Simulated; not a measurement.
# Ni7N3Li5Sn2, PBE: a self-consistent calculation at fixed positions

Program: an electronic-structure code (development build), plane waves with its own PAW datasets. The cell is a stack of two films. It was generated, and needn't be a real material.

## Input

Lengths are in Å, energies in eV and positions fractional. Keys for the starting density, mixing and convergence are left out.

```yaml
crystal:
  lattice:
    - [6.280999, 0.032212, 0.086201]
    - [-0.020033, -3.983354, -0.043977]
    - [0.150484, 0.123446, 10.581114]
  atoms:
    - { symbol: Ni, position: [0.436501, 0.461064, 0.09192] }
    - { symbol: Ni, position: [0.969292, 0.408345, 0.245043] }
    - { symbol: Ni, position: [0.423213, 0.452443, 0.426817] }
    - { symbol: "N", position: [0.46711, 0.968188, 0.087535] }
    - { symbol: "N", position: [0.945294, 0.916245, 0.26043] }
    - { symbol: "N", position: [0.455767, 0.899038, 0.406753] }
    - { symbol: Li, position: [0.812985, 0.981193, 0.112584] }
    - { symbol: Li, position: [0.284607, 0.957162, 0.23248] }
    - { symbol: Li, position: [0.820127, 0.927295, 0.422748] }
    - { symbol: Ni, position: [0.230296, 0.587938, 0.653031] }
    - { symbol: Ni, position: [0.711362, 0.126147, 0.844157] }
    - { symbol: Ni, position: [0.725343, 0.641822, 0.678749] }
    - { symbol: Ni, position: [0.257967, 0.089341, 0.841989] }
    - { symbol: Li, position: [0.449319, 0.174235, 0.634399] }
    - { symbol: Li, position: [0.019781, 0.664808, 0.858502] }
    - { symbol: Sn, position: [0.967624, 0.111355, 0.666147] }
    - { symbol: Sn, position: [0.46323, 0.615842, 0.85454] }
kpoints:
  mp_grid: { grid: [3, 5, 2], shift: [0.5, 0.5, 0.5] }
magnetization:
  spin_polarized: false
scf:
  occupations: { method: fermi_dirac }
  lower_state_search: "off"
hamiltonian:
  pseudopotentials: { kind: paw }
  xc: pbe
basis:
  ecutwfc: 420
```

## Result

- Free energy: -55096.6979 eV per cell, -3240.9822 eV per atom (its zero depends on the PAW datasets)
- Energy extrapolated to zero smearing: -55096.4732 eV per cell
- Valence electrons: 184
- k-points at the start of the run: 15
- Spin: not polarised

Electrons near each atom are the smooth valence density's integral over a sphere (radii in Å: Ni 1.38, N 1.02, Li 1.40, Sn 1.40). The spheres may overlap, only waves up to 11 Å⁻¹ are summed, and the values aren't ionic charges.

| Atom | Electrons |
|---|---|
| Ni 1 | 17.51 |
| Ni 2 | 17.41 |
| Ni 3 | 17.55 |
| N 4 | 4.57 |
| N 5 | 4.69 |
| N 6 | 4.57 |
| Li 7 | 3.22 |
| Li 8 | 3.29 |
| Li 9 | 3.00 |
| Ni 10 | 17.54 |
| Ni 11 | 17.62 |
| Ni 12 | 17.65 |
| Ni 13 | 17.72 |
| Li 14 | 3.13 |
| Li 15 | 3.00 |
| Sn 16 | 12.52 |
| Sn 17 | 12.68 |

Long-wave Fourier components of the smooth valence density, as its integral over the cell times exp(-iG·r), in electrons:

| h k l | d, Å | Re | Im |
|---|---|---|---|
| 0 0 1 | 10.576 | 2.29 | 34.8 |
| 1 0 0 | 6.279 | -22.1 | -11.6 |
| 1 0 1 | 5.466 | -15.1 | -4.12 |
| 1 0 -1 | 5.335 | -8.86 | 6.06 |
| 0 0 2 | 5.288 | -39.2 | -0.14 |
| 1 0 2 | 4.101 | -33.3 | -28.7 |
| 1 0 -2 | 3.990 | -36.5 | 3.85 |
| 0 1 0 | 3.982 | -23.7 | -8.29 |
| 0 1 -1 | 3.755 | 23.7 | -27.8 |
| 0 1 1 | 3.700 | 7.27 | 4.31 |
| 0 0 3 | 3.525 | -7.19 | -8.39 |
| 1 -1 0 | 3.378 | 20.3 | 21.6 |
| 1 1 0 | 3.348 | 17.7 | 6.67 |
| 1 -1 1 | 3.250 | -5.44 | -0.03 |

This state isn't known to be the ground state.
